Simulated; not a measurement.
# Sc6I2, a composed functional: a self-consistent calculation at fixed positions

Program: an electronic-structure code (development build), plane waves with its own PAW datasets. The cell is a known structure type with other elements put in, at an estimated volume. It was generated, and needn't be a real material.

## Input

Lengths are in Å, energies in eV and positions fractional. Keys for the starting density, mixing and convergence are left out.

```yaml
crystal:
  lattice:
    - [6.902756, 0.0, 0.0]
    - [-3.451378, 5.977963, 0.0]
    - [0.0, 0.0, 5.571871]
  atoms:
    - { symbol: Sc, position: [0.833, 0.167, 0.25] }
    - { symbol: Sc, position: [0.666, 0.833, 0.75] }
    - { symbol: Sc, position: [0.833, 0.666, 0.25] }
    - { symbol: Sc, position: [0.167, 0.833, 0.75] }
    - { symbol: Sc, position: [0.334, 0.167, 0.25] }
    - { symbol: Sc, position: [0.167, 0.334, 0.75] }
    - { symbol: I, position: [0.3333, 0.6667, 0.25] }
    - { symbol: I, position: [0.6666, 0.3333, 0.75] }
kpoints:
  mp_grid: { grid: [3, 3, 3], shift: [0.0, 0.0, 0.0] }
magnetization:
  spin_polarized: false
scf:
  occupations: { method: gaussian, width: 0.0871 }
  lower_state_search: "off"
hamiltonian:
  pseudopotentials: { kind: paw }
  xc: { exchange: { pbe: 0.51, rpbe: 0.49 }, correlation: lda }
basis:
  ecutwfc: 420
```

## Result

- Free energy: -28115.0052 eV per cell, -3514.3756 eV per atom (its zero depends on the PAW datasets)
- Energy extrapolated to zero smearing: -28114.9759 eV per cell
- Valence electrons: 100
- k-points at the start of the run: 8
- Spin: not polarised

Electrons near each atom are the smooth valence density's integral over a sphere (radii in Å: Sc 1.40, I 1.40). The spheres may overlap, only waves up to 11 Å⁻¹ are summed, and the values aren't ionic charges.

| Atom | Electrons |
|---|---|
| Sc 1 | 9.43 |
| Sc 2 | 9.43 |
| Sc 3 | 9.43 |
| Sc 4 | 9.43 |
| Sc 5 | 9.43 |
| Sc 6 | 9.43 |
| I 7 | 15.08 |
| I 8 | 15.08 |

Long-wave Fourier components of the smooth valence density, as its integral over the cell times exp(-iG·r), in electrons:

| h k l | d, Å | Re | Im |
|---|---|---|---|
| 0 1 0 | 5.978 | -5.28 | 0.00 |
| 1 0 0 | 5.978 | -5.29 | 0.00 |
| 1 -1 0 | 5.978 | -5.29 | 0.00 |
| 0 1 1 | 4.076 | 7.89 | 0.00 |
| 0 1 -1 | 4.076 | -7.89 | 0.00 |
| 1 0 1 | 4.076 | -7.89 | -0.01 |
| 1 0 -1 | 4.076 | 7.89 | 0.01 |
| 1 -1 1 | 4.076 | 7.89 | 0.01 |
| 1 -1 -1 | 4.076 | -7.89 | -0.01 |
| 1 1 0 | 3.451 | 8.86 | 0.01 |
| 1 -2 0 | 3.451 | 8.86 | 0.01 |
| 2 -1 0 | 3.451 | 8.86 | 0.01 |
| 0 2 0 | 2.989 | -29.2 | 0.00 |
| 2 0 0 | 2.989 | -29.2 | -0.01 |

This state isn't known to be the ground state.
